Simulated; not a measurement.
# Cs4Gd4Hg4Se12S, PBE: a self-consistent calculation at fixed positions

Program: an electronic-structure code (development build), plane waves with its own PAW datasets. The cell is a crystal's, with a point defect. It was generated, and needn't be a real material.

## Input

Lengths are in Å, energies in eV and positions fractional. Keys for the starting density, mixing and convergence are left out.

```yaml
crystal:
  lattice:
    - [8.679328, -0.010171, -0.011363]
    - [2.179273, -8.030342, 0.005912]
    - [0.014766, 0.012254, -11.254018]
  atoms:
    - { symbol: Cs, position: [0.383185, 0.515449, 0.760554] }
    - { symbol: Cs, position: [0.847024, 0.507522, 0.749121] }
    - { symbol: Cs, position: [0.13187, 0.466288, 0.263391] }
    - { symbol: Cs, position: [0.614227, 0.493218, 0.260769] }
    - { symbol: Gd, position: [0.998853, 0.013903, 0.006522] }
    - { symbol: Gd, position: [0.482871, 0.987388, 0.994365] }
    - { symbol: Gd, position: [0.004579, 0.979291, 0.477842] }
    - { symbol: Gd, position: [0.479074, 0.008093, 0.493059] }
    - { symbol: Hg, position: [0.207361, 0.089379, 0.766186] }
    - { symbol: Hg, position: [0.714793, 0.090887, 0.740704] }
    - { symbol: Hg, position: [0.246002, 0.927529, 0.252752] }
    - { symbol: Hg, position: [0.771762, 0.895476, 0.256065] }
    - { symbol: Se, position: [0.183326, 0.225033, 0.945718] }
    - { symbol: Se, position: [0.690794, 0.233216, 0.93709] }
    - { symbol: Se, position: [0.293834, 0.730065, 0.4563] }
    - { symbol: Se, position: [0.805408, 0.75413, 0.455283] }
    - { symbol: Se, position: [0.298372, 0.767972, 0.036778] }
    - { symbol: Se, position: [0.78884, 0.768556, 0.058419] }
    - { symbol: Se, position: [0.219618, 0.250393, 0.538086] }
    - { symbol: Se, position: [0.686191, 0.254797, 0.541391] }
    - { symbol: Se, position: [0.027242, 0.885553, 0.757674] }
    - { symbol: Se, position: [0.523644, 0.895209, 0.750845] }
    - { symbol: Se, position: [0.473467, 0.118925, 0.245158] }
    - { symbol: Se, position: [0.971808, 0.138239, 0.256] }
    - { symbol: S, position: [0.914956, 0.309791, 0.498933] }
kpoints:
  mp_grid: { grid: [2, 3, 2], shift: [0.5, 0.0, 0.5] }
magnetization:
  spin_polarized: false
scf:
  occupations: { method: fermi_dirac }
  lower_state_search: "off"
hamiltonian:
  pseudopotentials: { kind: paw }
  xc: pbe
basis:
  ecutwfc: 420
```

## Result

- Free energy: -181794.4073 eV per cell, -7271.7763 eV per atom (its zero depends on the PAW datasets)
- Energy extrapolated to zero smearing: -181792.7001 eV per cell
- Valence electrons: 386
- k-points at the start of the run: 6
- Spin: not polarised

Electrons near each atom are the smooth valence density's integral over a sphere (radii in Å: Cs 1.40, Gd 1.40, Hg 1.40, Se 1.40, S 1.32). The spheres may overlap, only waves up to 11 Å⁻¹ are summed, and the values aren't ionic charges.

| Atom | Electrons |
|---|---|
| Cs 1 | 6.70 |
| Cs 2 | 6.70 |
| Cs 3 | 6.69 |
| Cs 4 | 6.70 |
| Gd 5 | 15.79 |
| Gd 6 | 15.81 |
| Gd 7 | 15.85 |
| Gd 8 | 15.81 |
| Hg 9 | 18.75 |
| Hg 10 | 18.70 |
| Hg 11 | 18.60 |
| Hg 12 | 18.69 |
| Se 13 | 15.28 |
| Se 14 | 15.07 |
| Se 15 | 14.97 |
| Se 16 | 15.04 |
| Se 17 | 15.04 |
| Se 18 | 15.08 |
| Se 19 | 15.02 |
| Se 20 | 15.14 |
| Se 21 | 15.02 |
| Se 22 | 15.07 |
| Se 23 | 15.02 |
| Se 24 | 15.09 |
| S 25 | 5.41 |

Long-wave Fourier components of the smooth valence density, as the integral over the cell of the density times exp(-iG·r), in electrons:

| h k l | d, Å | Re | Im |
|---|---|---|---|
| 0 0 1 | 11.254 | -7.11 | -2.17 |
| 1 0 0 | 8.374 | 4.60 | -1.91 |
| 0 1 0 | 8.028 | 145 | -7.58 |
| 1 1 0 | 6.749 | 1.69 | -8.35 |
| 1 0 1 | 6.728 | -3.51 | -11.2 |
| 1 0 -1 | 6.708 | -2.32 | 2.63 |
| 0 1 -1 | 6.542 | -18.1 | 4.24 |
| 0 1 1 | 6.529 | 41.5 | 4.01 |
| 1 1 1 | 5.790 | -0.10 | -5.12 |
| 1 1 -1 | 5.787 | -0.26 | -12.6 |
| 0 0 2 | 5.627 | 7.38 | 17.8 |
| 1 -1 0 | 5.157 | 3.11 | -4.89 |
| 1 -1 1 | 4.694 | 3.76 | -6.42 |
| 1 -1 -1 | 4.682 | 3.09 | 12.0 |

This state isn't known to be the ground state. Spin polarisation was switched off, and a magnetic state may lie much lower.
